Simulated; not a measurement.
# Mo2Ni8, PBE: a self-consistent calculation at fixed positions

Program: an electronic-structure code (development build), plane waves with its own PAW datasets. The cell is strained, with displaced atoms. It was generated, and needn't be a real material.

## Input

Lengths are in Å, energies in eV and positions fractional. Keys for the starting density, mixing and convergence are left out.

```yaml
crystal:
  lattice:
    - [-2.895172, 2.893272, 5.354036]
    - [2.921209, -2.86431, 1.783114]
    - [2.856539, 2.814121, 1.806355]
  atoms:
    - { symbol: Mo, position: [0.003836, 0.965038, 0.093713] }
    - { symbol: Mo, position: [0.511491, 0.542249, 0.983648] }
    - { symbol: Ni, position: [0.37831, 0.199234, 0.605127] }
    - { symbol: Ni, position: [0.843391, 0.735742, 0.634348] }
    - { symbol: Ni, position: [0.165962, 0.528344, 0.836645] }
    - { symbol: Ni, position: [0.715482, 0.096518, 0.787852] }
    - { symbol: Ni, position: [0.08516, 0.279831, 0.421971] }
    - { symbol: Ni, position: [0.558467, 0.8563, 0.440925] }
    - { symbol: Ni, position: [0.284031, 0.899266, 0.243927] }
    - { symbol: Ni, position: [0.800761, 0.385205, 0.155167] }
kpoints:
  mp_grid: { grid: [3, 4, 5], shift: [0.5, 0.0, 0.0] }
magnetization:
  spin_polarized: false
scf:
  occupations: { method: fermi_dirac }
  lower_state_search: "off"
hamiltonian:
  pseudopotentials: { kind: paw }
  xc: pbe
basis:
  ecutwfc: 420
```

## Result

- Free energy: -56627.1552 eV per cell, -5662.7155 eV per atom (its zero depends on the PAW datasets)
- Energy extrapolated to zero smearing: -56626.9854 eV per cell
- Valence electrons: 172
- k-points at the start of the run: 31
- Spin: not polarised

Electrons near each atom are the smooth valence density's integral over a sphere (radii in Å: Mo 1.40, Ni 1.38). The spheres may overlap, only waves up to 11 Å⁻¹ are summed, and the values aren't ionic charges.

| Atom | Electrons |
|---|---|
| Mo 1 | 13.10 |
| Mo 2 | 13.04 |
| Ni 3 | 17.97 |
| Ni 4 | 18.71 |
| Ni 5 | 18.07 |
| Ni 6 | 18.25 |
| Ni 7 | 18.16 |
| Ni 8 | 18.15 |
| Ni 9 | 18.08 |
| Ni 10 | 18.07 |

Long-wave Fourier components of the smooth valence density, as the integral over the cell of the density times exp(-iG·r), in electrons:

| h k l | d, Å | Re | Im |
|---|---|---|---|
| 1 0 0 | 6.048 | 2.50 | 1.81 |
| 0 1 0 | 4.162 | 8.60 | -4.64 |
| 1 0 1 | 4.142 | -2.07 | 1.07 |
| 1 -1 0 | 4.091 | -7.23 | 9.35 |
| 0 0 1 | 3.999 | -11.3 | 3.60 |
| 0 1 1 | 3.394 | -17.8 | -7.57 |
| 1 1 1 | 3.044 | -9.18 | -13.4 |
| 2 0 1 | 3.033 | -9.89 | -14.4 |
| 2 0 0 | 3.024 | -15.2 | -0.27 |
| 1 1 0 | 3.010 | -18.6 | -5.00 |
| 2 -1 0 | 2.930 | 3.39 | 0.74 |
| 1 -1 -1 | 2.882 | -3.44 | -14.7 |
| 1 0 -1 | 2.870 | 17.7 | 9.35 |
| 1 -1 1 | 2.839 | -21.2 | 5.29 |

This state isn't known to be the ground state. Spin polarisation was switched off, and a magnetic state may lie much lower.
